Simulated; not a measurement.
# Ga, a composed functional: a self-consistent calculation at fixed positions

Program: an electronic-structure code (development build), plane waves with its own PAW datasets. The cell is a known structure type with other elements put in, then strained and with its atoms displaced. It was generated, and needn't be a real material.

## Input

Lengths are in Å, energies in eV and positions fractional. Keys for the starting density, mixing and convergence are left out.

```yaml
crystal:
  lattice:
    - [-1.962065, 1.962573, 1.968069]
    - [1.962721, -1.960916, 1.96707]
    - [1.966421, 1.965272, -1.966413]
  atoms:
    - { symbol: Ga, position: [0.090115, 0.04596, 0.080785] }
kpoints:
  mp_grid: { grid: [4, 4, 4], shift: [0, 0, 0] }
magnetization:
  spin_polarized: false
scf:
  occupations: { method: fermi_dirac }
hamiltonian:
  pseudopotentials: { kind: paw }
  xc: { exchange: pbesol, correlation: pbesol, exx: { coeff: 0.338 } }
basis:
  ecutwfc: 420
```

## Result

The hybrid ran on the mesh above. Its free energy and density were then corrected to a 6×6×6 mesh, by adding the change that a PBEsol run showed between the two meshes.

- Free energy: -3758.5054 eV per cell, -3758.5054 eV per atom (its zero depends on the PAW datasets)
- Valence electrons: 13
- k-points at the start of the run: 36
- Spin: not polarised

Electrons near each atom are the smooth valence density's integral over a sphere (radii in Å: Ga 1.40). The spheres may overlap, only waves up to 11 Å⁻¹ are summed, and the values aren't ionic charges.

| Atom | Electrons |
|---|---|
| Ga 1 | 11.47 |

Long-wave Fourier components of the smooth valence density, as its integral over the cell times exp(-iG·r), in electrons:

| h k l | d, Å | Re | Im |
|---|---|---|---|
| 1 0 0 | 2.781 | 7.29 | -4.64 |
| 0 0 1 | 2.781 | 7.59 | -4.23 |
| 0 1 0 | 2.781 | 8.30 | -2.46 |
| 1 0 -1 | 2.780 | 8.61 | -0.51 |
| 0 1 -1 | 2.779 | 8.41 | 1.87 |
| 1 -1 0 | 2.775 | 8.23 | -2.34 |
| 1 1 -1 | 1.968 | 6.50 | -2.35 |
| 1 -1 -1 | 1.965 | 6.72 | 1.58 |
| 1 -1 1 | 1.964 | 4.88 | -4.88 |
| 1 1 0 | 1.607 | 3.82 | -4.40 |
| 0 1 1 | 1.606 | 4.08 | -4.17 |
| 1 0 1 | 1.606 | 2.78 | -5.12 |
| 1 1 -2 | 1.606 | 5.75 | 0.93 |
| 2 0 -1 | 1.605 | 4.72 | -3.40 |

This state isn't known to be the ground state.
